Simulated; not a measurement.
# ScO2Cu, HSE06: a self-consistent calculation at fixed positions

Program: an electronic-structure code (development build), plane waves with its own PAW datasets. The cell is strained, with displaced atoms. It was generated, and needn't be a real material.

## Input

Lengths are in Å, energies in eV and positions fractional. Keys for the starting density, mixing and convergence are left out.

```yaml
crystal:
  lattice:
    - [1.616547, 2.767154, 0.029325]
    - [-1.668816, 2.797331, -0.031135]
    - [-1.544287, 0.940648, 5.678371]
  atoms:
    - { symbol: Sc, position: [0.431324, 0.998064, 0.497286] }
    - { symbol: O, position: [0.144241, 0.785877, 0.333429] }
    - { symbol: O, position: [0.972296, 0.170779, 0.721626] }
    - { symbol: Cu, position: [0.956212, 0.905938, 0.043466], spin: 1.0 }
kpoints:
  mp_grid: { grid: [4, 4, 2], shift: [0, 0, 0] }
magnetization:
  spin_polarized: true
scf:
  occupations: { method: fermi_dirac }
hamiltonian:
  pseudopotentials: { kind: paw }
  xc: hse06
basis:
  ecutwfc: 420
```

## Result

The hybrid ran on the mesh above. Its free energy and density were then corrected to a 6×7×3 mesh, by adding the change that a PBE run showed between the two meshes.

- Free energy: -9898.2097 eV per cell, -2474.5524 eV per atom (its zero depends on the PAW datasets)
- Valence electrons: 42
- k-points at the start of the run: 20
- Spin: collinear, with every site's spin moment under 0.01 μB

Electrons near each atom are the smooth valence density's integral over a sphere (radii in Å: Sc 1.40, O 0.95, Cu 1.40). The spheres may overlap, only waves up to 11 Å⁻¹ are summed, and the values aren't ionic charges.

| Atom | Electrons |
|---|---|
| Sc 1 | 10.26 |
| O 2 | 5.92 |
| O 3 | 5.72 |
| Cu 4 | 19.19 |

Long-wave Fourier components of the smooth valence density, as its integral over the cell times exp(-iG·r), in electrons:

| h k l | d, Å | Re | Im |
|---|---|---|---|
| 0 0 1 | 5.706 | 3.99 | -4.10 |
| 0 0 2 | 2.853 | 11.9 | -5.00 |
| 0 1 1 | 2.797 | 14.0 | 3.97 |
| 1 0 0 | 2.782 | 15.1 | -1.35 |
| 1 1 0 | 2.746 | 10.3 | 6.60 |
| 0 1 0 | 2.731 | 20.4 | 8.26 |
| 1 1 1 | 2.646 | 18.7 | 9.10 |
| 1 0 -1 | 2.641 | 18.3 | 9.10 |
| 1 0 1 | 2.381 | 12.5 | 5.24 |
| 0 1 2 | 2.338 | 11.4 | 2.11 |
| 1 1 -1 | 2.333 | 3.55 | 14.1 |
| 0 1 -1 | 2.226 | -3.40 | 7.36 |
| 1 1 2 | 2.159 | 1.92 | 5.45 |
| 1 0 -2 | 2.137 | -2.48 | 7.33 |

This state isn't known to be the ground state.
